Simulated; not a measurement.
# Be5Rh, LDA: a self-consistent calculation at fixed positions

Program: an electronic-structure code (development build), plane waves with its own PAW datasets. The cell is a known structure type with other elements put in, then strained and with its atoms displaced. It was generated, and needn't be a real material.

## Input

Lengths are in Å, energies in eV and positions fractional. Keys for the starting density, mixing and convergence are left out.

```yaml
crystal:
  lattice:
    - [0.034228, 2.851122, 2.901732]
    - [2.930051, -0.00166, 2.93762]
    - [2.948336, 2.905296, -0.019945]
  atoms:
    - { symbol: Be, position: [0.626433, 0.636796, 0.611054] }
    - { symbol: Be, position: [0.110975, 0.642386, 0.627554] }
    - { symbol: Be, position: [0.635524, 0.619219, 0.116835] }
    - { symbol: Be, position: [0.639872, 0.139151, 0.619491] }
    - { symbol: Rh, position: [0.98292, 0.999978, 0.985214] }
    - { symbol: Be, position: [0.247737, 0.235526, 0.248987] }
kpoints:
  mp_grid: { grid: [5, 5, 5], shift: [0.0, 0.0, 0.0] }
magnetization:
  spin_polarized: false
scf:
  occupations: { method: tetrahedron }
  lower_state_search: "off"
hamiltonian:
  pseudopotentials: { kind: paw }
  xc: lda
basis:
  ecutwfc: 420
```

## Result

- Free energy: -6721.9246 eV per cell, -1120.3208 eV per atom (its zero depends on the PAW datasets)
- Valence electrons: 27
- k-points at the start of the run: 63
- Spin: not polarised

Electrons near each atom are the smooth valence density's integral over a sphere (radii in Å: Be 1.31, Rh 1.40). The spheres may overlap, only waves up to 11 Å⁻¹ are summed, and the values aren't ionic charges.

| Atom | Electrons |
|---|---|
| Be 1 | 2.79 |
| Be 2 | 2.79 |
| Be 3 | 2.76 |
| Be 4 | 2.81 |
| Rh 5 | 16.75 |
| Be 6 | 2.18 |

Long-wave Fourier components of the smooth valence density, as its integral over the cell times exp(-iG·r), in electrons:

| h k l | d, Å | Re | Im |
|---|---|---|---|
| 0 0 1 | 3.396 | 10.5 | 1.51 |
| 0 1 0 | 3.367 | 10.6 | 0.48 |
| 1 1 1 | 3.365 | 10.1 | 2.03 |
| 1 0 0 | 3.312 | 10.5 | 1.85 |
| 1 1 0 | 2.929 | 9.96 | 1.07 |
| 0 1 1 | 2.922 | 9.79 | 0.93 |
| 1 0 1 | 2.878 | 9.58 | 2.07 |
| 1 2 1 | 2.075 | 6.99 | 1.44 |
| 0 1 -1 | 2.073 | 7.10 | -0.66 |
| 1 1 2 | 2.069 | 6.79 | 1.97 |
| 1 0 -1 | 2.063 | 7.08 | 0.06 |
| 2 1 1 | 2.034 | 6.57 | 2.00 |
| 1 -1 0 | 2.032 | 6.87 | 0.68 |
| 1 1 -1 | 1.773 | 5.29 | 0.12 |

This state isn't known to be the ground state.
